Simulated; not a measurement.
# Yb4Rh4In4, r2SCAN: a self-consistent calculation at fixed positions

Program: an electronic-structure code (development build), plane waves with its own PAW datasets. The cell is disordered. It was generated, and needn't be a real material.

## Input

Lengths are in Å, energies in eV and positions fractional. Keys for the starting density, mixing and convergence are left out.

```yaml
crystal:
  lattice:
    - [6.219217, -0.230008, 0.21081]
    - [-0.992952, 7.095611, -0.990776]
    - [-0.05695, -1.107213, 6.212356]
  atoms:
    - { symbol: Yb, position: [0.656941, 0.524446, 0.801646] }
    - { symbol: Yb, position: [0.946305, 0.198664, 0.730531] }
    - { symbol: Yb, position: [0.114867, 0.185226, 0.247448] }
    - { symbol: Yb, position: [0.5981, 0.153895, 0.359284] }
    - { symbol: Rh, position: [0.737184, 0.784416, 0.257644] }
    - { symbol: Rh, position: [0.635741, 0.932974, 0.897638] }
    - { symbol: Rh, position: [0.071489, 0.772152, 0.990568] }
    - { symbol: Rh, position: [0.35413, 0.074609, 0.727054] }
    - { symbol: In, position: [0.300325, 0.79709, 0.337447] }
    - { symbol: In, position: [0.472133, 0.516743, 0.387265] }
    - { symbol: In, position: [0.83752, 0.436139, 0.16671] }
    - { symbol: In, position: [0.966533, 0.779005, 0.597884] }
kpoints:
  mp_grid: { grid: [3, 3, 3], shift: [0.5, 0.5, 0.0] }
magnetization:
  spin_polarized: false
scf:
  occupations: { method: fermi_dirac }
  lower_state_search: standard
hamiltonian:
  pseudopotentials: { kind: paw }
  xc: r2scan
basis:
  ecutwfc: 500
```

## Result

- Free energy: -103330.3868 eV per cell, -8610.8656 eV per atom (its zero depends on the PAW datasets)
- Energy extrapolated to zero smearing: -103330.1060 eV per cell
- Valence electrons: 216
- k-points at the start of the run: 14
- Spin: not polarised

Electrons near each atom are the smooth valence density's integral over a sphere (radii in Å: Yb 1.40, Rh 1.40, In 1.40). The spheres may overlap, only waves up to 11 Å⁻¹ are summed, and the values aren't ionic charges.

| Atom | Electrons |
|---|---|
| Yb 1 | 22.18 |
| Yb 2 | 22.18 |
| Yb 3 | 22.12 |
| Yb 4 | 22.30 |
| Rh 5 | 16.43 |
| Rh 6 | 16.13 |
| Rh 7 | 16.22 |
| Rh 8 | 16.20 |
| In 9 | 11.81 |
| In 10 | 11.84 |
| In 11 | 11.80 |
| In 12 | 11.73 |

Long-wave Fourier components of the smooth valence density, as its integral over the cell times exp(-iG·r), in electrons:

| h k l | d, Å | Re | Im |
|---|---|---|---|
| 0 1 0 | 6.778 | 23.3 | -6.76 |
| 1 0 0 | 6.126 | 2.49 | 30.5 |
| 0 0 1 | 6.006 | -2.52 | -6.55 |
| 0 1 -1 | 5.385 | -4.41 | 15.1 |
| 1 -1 0 | 5.007 | 10.3 | -15.4 |
| 1 0 -1 | 4.344 | 25.3 | 4.97 |
| 1 -1 1 | 4.304 | 9.37 | 1.01 |
| 1 0 1 | 4.236 | 4.08 | 12.8 |
| 1 1 0 | 4.190 | -0.09 | -23.7 |
| 0 1 1 | 3.938 | -3.88 | 15.9 |
| 1 1 -1 | 3.826 | -23.8 | -17.5 |
| 1 -1 -1 | 3.509 | -8.72 | -2.79 |
| 0 2 -1 | 3.434 | 6.53 | -11.0 |
| 0 2 0 | 3.389 | -23.6 | -25.5 |

This state isn't known to be the ground state.
